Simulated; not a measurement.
# AuGd2Si4Al6, PBE: a self-consistent calculation at fixed positions

Program: an electronic-structure code (development build), plane waves with its own PAW datasets. The cell is a slab in vacuum. It was generated, and needn't be a real material.

## Input

Lengths are in Å, energies in eV and positions fractional. Keys for the starting density, mixing and convergence are left out.

```yaml
crystal:
  lattice:
    - [4.074344, 0.0, 0.0]
    - [-1.494875, 18.732894, 0.0]
    - [0.0, 0.0, 10.608249]
  atoms:
    - { symbol: Au, position: [0.236663, 0.954803, 0.149203] }
    - { symbol: Gd, position: [0.383847, 0.253252, 0.172096] }
    - { symbol: Gd, position: [0.059127, 0.653913, 0.139889] }
    - { symbol: Si, position: [0.943173, 0.372317, 0.140428] }
    - { symbol: Si, position: [0.520439, 0.544318, 0.167322] }
    - { symbol: Si, position: [0.828549, 0.142225, 0.191351] }
    - { symbol: Si, position: [0.632895, 0.768089, 0.114934] }
    - { symbol: Al, position: [0.455795, 0.424554, 0.068964] }
    - { symbol: Al, position: [0.017048, 0.484052, 0.246643] }
    - { symbol: Al, position: [0.77529, 0.021332, 0.090879] }
    - { symbol: Al, position: [0.701443, 0.887642, 0.221389] }
    - { symbol: Al, position: [0.298187, 0.077146, 0.263796] }
    - { symbol: Al, position: [0.163141, 0.832856, 0.042499] }
kpoints:
  mp_grid: { grid: [5, 1, 1], shift: [0.0, 0.0, 0.0] }
magnetization:
  spin_polarized: false
scf:
  occupations: { method: fermi_dirac }
  lower_state_search: "off"
hamiltonian:
  pseudopotentials: { kind: paw }
  xc: pbe
basis:
  ecutwfc: 420
```

## Result

- Free energy: -37564.0646 eV per cell, -2889.5434 eV per atom (its zero depends on the PAW datasets)
- Energy extrapolated to zero smearing: -37563.1009 eV per cell
- Valence electrons: 89
- k-points at the start of the run: 3
- Spin: not polarised

Electrons near each atom are the smooth valence density's integral over a sphere (radii in Å: Au 1.40, Gd 1.40, Si 1.40, Al 1.40). The spheres may overlap, only waves up to 11 Å⁻¹ are summed, and the values aren't ionic charges.

| Atom | Electrons |
|---|---|
| Au 1 | 18.17 |
| Gd 2 | 15.82 |
| Gd 3 | 15.83 |
| Si 4 | 3.48 |
| Si 5 | 3.41 |
| Si 6 | 3.38 |
| Si 7 | 3.36 |
| Al 8 | 2.16 |
| Al 9 | 2.12 |
| Al 10 | 2.18 |
| Al 11 | 2.10 |
| Al 12 | 2.03 |
| Al 13 | 2.04 |

Long-wave Fourier components of the smooth valence density, as its integral over the cell times exp(-iG·r), in electrons:

| h k l | d, Å | Re | Im |
|---|---|---|---|
| 0 1 0 | 18.733 | 7.66 | 2.29 |
| 0 0 1 | 10.608 | 45.4 | -65.8 |
| 0 2 0 | 9.366 | -1.74 | -1.73 |
| 0 1 1 | 9.231 | 1.84 | -0.52 |
| 0 1 -1 | 9.231 | 4.59 | 11.7 |
| 0 2 1 | 7.021 | -5.02 | 2.39 |
| 0 2 -1 | 7.021 | 1.25 | -1.25 |
| 0 3 0 | 6.244 | 20.1 | 23.9 |
| 0 3 1 | 5.381 | 34.9 | -3.33 |
| 0 3 -1 | 5.381 | -7.14 | 27.1 |
| 0 0 2 | 5.304 | -21.3 | -56.5 |
| 0 1 2 | 5.104 | 1.45 | 2.57 |
| 0 1 -2 | 5.104 | -7.39 | 11.6 |
| 0 4 0 | 4.683 | 8.04 | 18.7 |

This state isn't known to be the ground state.
